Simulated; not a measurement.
# P4K4Pd2, r2SCAN: a self-consistent calculation at fixed positions

Program: an electronic-structure code (development build), plane waves with its own PAW datasets. The cell is strained, with displaced atoms. It was generated, and needn't be a real material.

## Input

Lengths are in Å, energies in eV and positions fractional. Keys for the starting density, mixing and convergence are left out.

```yaml
crystal:
  lattice:
    - [6.465161, -0.068706, -0.020993]
    - [3.307709, -7.037868, -0.019362]
    - [0.01949, -0.007527, -5.991825]
  atoms:
    - { symbol: P, position: [0.290046, 0.761236, 0.75453] }
    - { symbol: P, position: [0.726042, 0.187603, 0.239126] }
    - { symbol: P, position: [0.075614, 0.196433, 0.192624] }
    - { symbol: P, position: [0.91956, 0.785854, 0.812242] }
    - { symbol: K, position: [0.423891, 0.171231, 0.819223] }
    - { symbol: K, position: [0.578894, 0.848363, 0.250578] }
    - { symbol: Pd, position: [0.988256, 0.001386, 0.988545] }
    - { symbol: Pd, position: [0.013961, 3.2e-05, 0.495558] }
    - { symbol: K, position: [0.714195, 0.592583, 0.750759] }
    - { symbol: K, position: [0.285852, 0.444723, 0.267073] }
kpoints:
  mp_grid: { grid: [3, 3, 3], shift: [0.0, 0.5, 0.0] }
magnetization:
  spin_polarized: false
scf:
  occupations: { method: fermi_dirac, width: 0.0314 }
  lower_state_search: "off"
hamiltonian:
  pseudopotentials: { kind: paw }
  xc: r2scan
basis:
  ecutwfc: 500
```

## Result

- Free energy: -23179.7359 eV per cell, -2317.9736 eV per atom (its zero depends on the PAW datasets)
- Energy extrapolated to zero smearing: -23179.7359 eV per cell
- Valence electrons: 92
- k-points at the start of the run: 14
- Spin: not polarised

Electrons near each atom are the smooth valence density's integral over a sphere (radii in Å: P 1.39, K 1.40, Pd 1.40). The spheres may overlap, only waves up to 11 Å⁻¹ are summed, and the values aren't ionic charges.

| Atom | Electrons |
|---|---|
| P 1 | 4.59 |
| P 2 | 4.80 |
| P 3 | 4.75 |
| P 4 | 4.80 |
| K 5 | 7.84 |
| K 6 | 7.84 |
| Pd 7 | 17.87 |
| Pd 8 | 17.33 |
| K 9 | 8.12 |
| K 10 | 7.93 |

Long-wave Fourier components of the smooth valence density, as the integral over the cell of the density times exp(-iG·r), in electrons:

| h k l | d, Å | Re | Im |
|---|---|---|---|
| 0 1 0 | 7.002 | 31.8 | 1.45 |
| 0 0 1 | 5.992 | 5.62 | 0.07 |
| 1 1 0 | 5.917 | 21.2 | 1.61 |
| 1 0 0 | 5.822 | 20.8 | 0.06 |
| 0 1 1 | 4.558 | -4.86 | -3.39 |
| 0 1 -1 | 4.547 | 10.0 | -1.30 |
| 1 1 1 | 4.225 | 0.81 | 3.17 |
| 1 1 -1 | 4.196 | -5.70 | 3.14 |
| 1 0 1 | 4.186 | -4.08 | 2.66 |
| 1 0 -1 | 4.165 | 3.37 | 1.25 |
| 1 2 0 | 3.823 | 32.1 | -2.01 |
| 1 -1 0 | 3.747 | 32.0 | 1.77 |
| 0 2 0 | 3.501 | 19.5 | -3.02 |
| 2 1 0 | 3.232 | 39.8 | -2.94 |

This state isn't known to be the ground state.
